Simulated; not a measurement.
# K2NaAlI6, r2SCAN: a self-consistent calculation at fixed positions

Program: an electronic-structure code (development build), plane waves with its own PAW datasets. The cell is a slab in vacuum. It was generated, and needn't be a real material.

## Input

Lengths are in Å, energies in eV and positions fractional. Keys for the starting density, mixing and convergence are left out.

```yaml
crystal:
  lattice:
    - [7.567172, 0.0, 0.0]
    - [3.724586, -6.378469, 0.0]
    - [0.0, 0.0, 21.66209382]
  atoms:
    - { symbol: K, position: [0.539703, 0.530047, 0.60760949] }
    - { symbol: K, position: [0.873872, 0.85495, 0.46695193] }
    - { symbol: Na, position: [0.547624, 0.53059, 0.39239051] }
    - { symbol: Al, position: [0.19172, 0.208517, 0.53467788] }
    - { symbol: I, position: [0.505482, 0.052605, 0.60111531] }
    - { symbol: I, position: [0.050356, 0.491134, 0.59783727] }
    - { symbol: I, position: [0.906223, 0.352445, 0.47236989] }
    - { symbol: I, position: [0.362838, 0.904012, 0.47389945] }
    - { symbol: I, position: [0.345216, 0.358615, 0.47193056] }
    - { symbol: I, position: [0.060136, 0.045009, 0.59943685] }
kpoints:
  mp_grid: { grid: [3, 3, 1], shift: [0.5, 0.0, 0.0] }
magnetization:
  spin_polarized: false
scf:
  occupations: { method: cold, width: 0.0202 }
  lower_state_search: "off"
hamiltonian:
  pseudopotentials: { kind: paw }
  xc: r2scan
efield:
  axis: 3
  dipole_correction: true
basis:
  ecutwfc: 500
```

## Result

- Free energy: -50286.7507 eV per cell, -5028.6751 eV per atom (its zero depends on the PAW datasets)
- Energy extrapolated to zero smearing: -50286.7507 eV per cell
- Valence electrons: 132
- k-points at the start of the run: 5
- Spin: not polarised

Electrons near each atom are the smooth valence density's integral over a sphere (radii in Å: K 1.40, Na 1.40, Al 1.40, I 1.40). The spheres may overlap, only waves up to 11 Å⁻¹ are summed, and the values aren't ionic charges.

| Atom | Electrons |
|---|---|
| K 1 | 7.79 |
| K 2 | 7.80 |
| Na 3 | 8.22 |
| Al 4 | 3.57 |
| I 5 | 15.27 |
| I 6 | 15.38 |
| I 7 | 15.36 |
| I 8 | 15.34 |
| I 9 | 15.33 |
| I 10 | 15.32 |

Long-wave Fourier components of the smooth valence density, as its integral over the cell times exp(-iG·r), in electrons:

| h k l | d, Å | Re | Im |
|---|---|---|---|
| 0 0 1 | 21.662 | -116 | 19.8 |
| 0 0 2 | 10.831 | 75.4 | -27.5 |
| 0 0 3 | 7.221 | -27.6 | 17.6 |
| 1 0 0 | 6.535 | -1.43 | -17.6 |
| 1 1 0 | 6.482 | -12.3 | -16.2 |
| 0 1 0 | 6.378 | -2.51 | -18.1 |
| 1 0 1 | 6.256 | 5.36 | 24.0 |
| 1 0 -1 | 6.256 | -4.10 | 8.59 |
| 1 1 1 | 6.210 | 10.5 | 5.63 |
| 1 1 -1 | 6.210 | 12.9 | 23.3 |
| 0 1 1 | 6.119 | 6.71 | 25.3 |
| 0 1 -1 | 6.119 | -2.66 | 7.53 |
| 1 0 2 | 5.595 | -5.80 | -25.3 |
| 1 0 -2 | 5.595 | 8.27 | -0.44 |

This state isn't known to be the ground state.
